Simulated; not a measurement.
# F6PdZn, PBE +U: a self-consistent calculation at fixed positions

Program: an electronic-structure code (development build), plane waves with its own PAW datasets. The cell is strained, with displaced atoms. It was generated, and needn't be a real material.

## Input

Lengths are in Å, energies in eV and positions fractional. Keys for the starting density, mixing and convergence are left out.

```yaml
crystal:
  lattice:
    - [2.49744, 4.425976, -0.020286]
    - [-2.644152, 4.510681, 0.016299]
    - [0.015177, -2.981008, 4.615995]
  atoms:
    - { symbol: F, position: [0.229717, 0.606701, 0.765632] }
    - { symbol: F, position: [0.861385, 0.257233, 0.781122] }
    - { symbol: F, position: [0.617467, 0.885881, 0.762745] }
    - { symbol: F, position: [0.730539, 0.414842, 0.228393] }
    - { symbol: F, position: [0.074842, 0.74747, 0.204219] }
    - { symbol: F, position: [0.358097, 0.100879, 0.217054] }
    - { symbol: Pd, position: [0.001412, 0.998033, 0.002129] }
    - { symbol: Zn, position: [0.519881, 0.494663, 0.513309] }
kpoints:
  mp_grid: { grid: [4, 4, 4], shift: [0.5, 0.0, 0.0] }
magnetization:
  spin_polarized: true
scf:
  occupations: { method: fermi_dirac }
hamiltonian:
  pseudopotentials: { kind: paw }
  xc: pbe
  hubbard:
    projectors: all-electron-ortho-atomic
    sites:
      - { species: Pd, l: d, u_eff: 2.14 }
      - { species: F, l: p, u_eff: 0.0 }
    v: [{ species: [Pd, F], l: [d, p], v: 0.92, r_cut: 2.188 }]
basis:
  ecutwfc: 420
```

## Result

- Free energy: -15137.7186 eV per cell, -1892.2148 eV per atom (its zero depends on the PAW datasets)
- Energy extrapolated to zero smearing: -15137.7186 eV per cell
- Valence electrons: 72
- k-points at the start of the run: 32
- Spin: collinear, with every site's spin moment under 0.01 μB

Electrons near each atom are the smooth valence density's integral over a sphere (radii in Å: F 0.96, Pd 1.40, Zn 1.40). The spheres may overlap, only waves up to 11 Å⁻¹ are summed, and the values aren't ionic charges.

| Atom | Electrons |
|---|---|
| F 1 | 6.65 |
| F 2 | 6.74 |
| F 3 | 6.69 |
| F 4 | 6.63 |
| F 5 | 6.68 |
| F 6 | 6.73 |
| Pd 7 | 18.08 |
| Zn 8 | 11.15 |

Long-wave Fourier components of the smooth valence density, as its integral over the cell times exp(-iG·r), in electrons:

| h k l | d, Å | Re | Im |
|---|---|---|---|
| 0 0 1 | 4.614 | 10.9 | 0.93 |
| 0 1 0 | 4.311 | 3.40 | 0.97 |
| 1 1 -1 | 4.252 | 7.38 | -0.34 |
| 1 0 0 | 4.171 | 5.34 | 2.38 |
| 0 1 -1 | 3.763 | 24.7 | 1.42 |
| 1 1 0 | 3.751 | 24.0 | -0.51 |
| 1 0 -1 | 3.731 | 27.0 | -0.03 |
| 0 1 1 | 2.764 | 16.5 | -0.33 |
| 1 1 -2 | 2.737 | 15.6 | -0.09 |
| 1 0 1 | 2.701 | 15.6 | -2.65 |
| 1 2 -1 | 2.614 | -0.51 | -0.92 |
| 1 -1 0 | 2.570 | 5.01 | -3.89 |
| 2 1 -1 | 2.540 | 5.71 | -2.67 |
| 1 0 -2 | 2.356 | 3.84 | -1.16 |

This state isn't known to be the ground state.
